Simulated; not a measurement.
# Mo6Sn2, PBE: a self-consistent calculation at fixed positions

Program: an electronic-structure code (development build), plane waves with its own PAW datasets. The cell is strained, with displaced atoms. It was generated, and needn't be a real material.

## Input

Lengths are in Å, energies in eV and positions fractional. Keys for the starting density, mixing and convergence are left out.

```yaml
crystal:
  lattice:
    - [5.163924, 0.02379, 0.039769]
    - [0.02379, 5.122477, 0.012847]
    - [0.039769, 0.012847, 5.193396]
  atoms:
    - { symbol: Mo, position: [0.297473, 0.932266, 0.470621] }
    - { symbol: Mo, position: [0.468661, 0.761336, 0.925577] }
    - { symbol: Mo, position: [0.807083, 0.038005, 0.524361] }
    - { symbol: Mo, position: [0.486302, 0.248726, 0.00413] }
    - { symbol: Mo, position: [0.022481, 0.513287, 0.752879] }
    - { symbol: Mo, position: [0.026645, 0.503185, 0.292198] }
    - { symbol: Sn, position: [0.04035, 0.002179, 0.023786] }
    - { symbol: Sn, position: [0.479783, 0.458999, 0.480516] }
kpoints:
  mp_grid: { grid: [4, 4, 4], shift: [0.5, 0.0, 0.0] }
magnetization:
  spin_polarized: false
scf:
  occupations: { method: fermi_dirac }
  lower_state_search: "off"
hamiltonian:
  pseudopotentials: { kind: paw }
  xc: pbe
basis:
  ecutwfc: 420
```

## Result

- Free energy: -41780.9746 eV per cell, -5222.6218 eV per atom (its zero depends on the PAW datasets)
- Energy extrapolated to zero smearing: -41780.8680 eV per cell
- Valence electrons: 112
- k-points at the start of the run: 32
- Spin: not polarised

Electrons near each atom are the smooth valence density's integral over a sphere (radii in Å: Mo 1.40, Sn 1.40). The spheres may overlap, only waves up to 11 Å⁻¹ are summed, and the values aren't ionic charges.

| Atom | Electrons |
|---|---|
| Mo 1 | 12.91 |
| Mo 2 | 12.87 |
| Mo 3 | 12.70 |
| Mo 4 | 12.78 |
| Mo 5 | 12.83 |
| Mo 6 | 12.90 |
| Sn 7 | 12.71 |
| Sn 8 | 12.80 |

Long-wave Fourier components of the smooth valence density, as its integral over the cell times exp(-iG·r), in electrons:

| h k l | d, Å | Re | Im |
|---|---|---|---|
| 0 0 1 | 5.193 | -3.72 | 1.78 |
| 1 0 0 | 5.163 | 0.37 | -11.2 |
| 0 1 0 | 5.122 | 0.00 | 0.10 |
| 1 0 1 | 3.690 | -4.56 | -5.86 |
| 0 1 1 | 3.656 | 0.02 | -0.85 |
| 1 1 0 | 3.653 | 6.56 | 3.37 |
| 0 1 -1 | 3.638 | 8.61 | 0.06 |
| 1 0 -1 | 3.634 | 1.16 | -0.36 |
| 1 -1 0 | 3.620 | -6.51 | 0.39 |
| 1 1 1 | 3.008 | -1.97 | -4.80 |
| 1 -1 1 | 2.980 | -0.94 | -6.51 |
| 1 1 -1 | 2.968 | -3.97 | -2.08 |
| 1 -1 -1 | 2.959 | 10.1 | -1.70 |
| 0 0 2 | 2.596 | 24.3 | 8.49 |

This state isn't known to be the ground state.
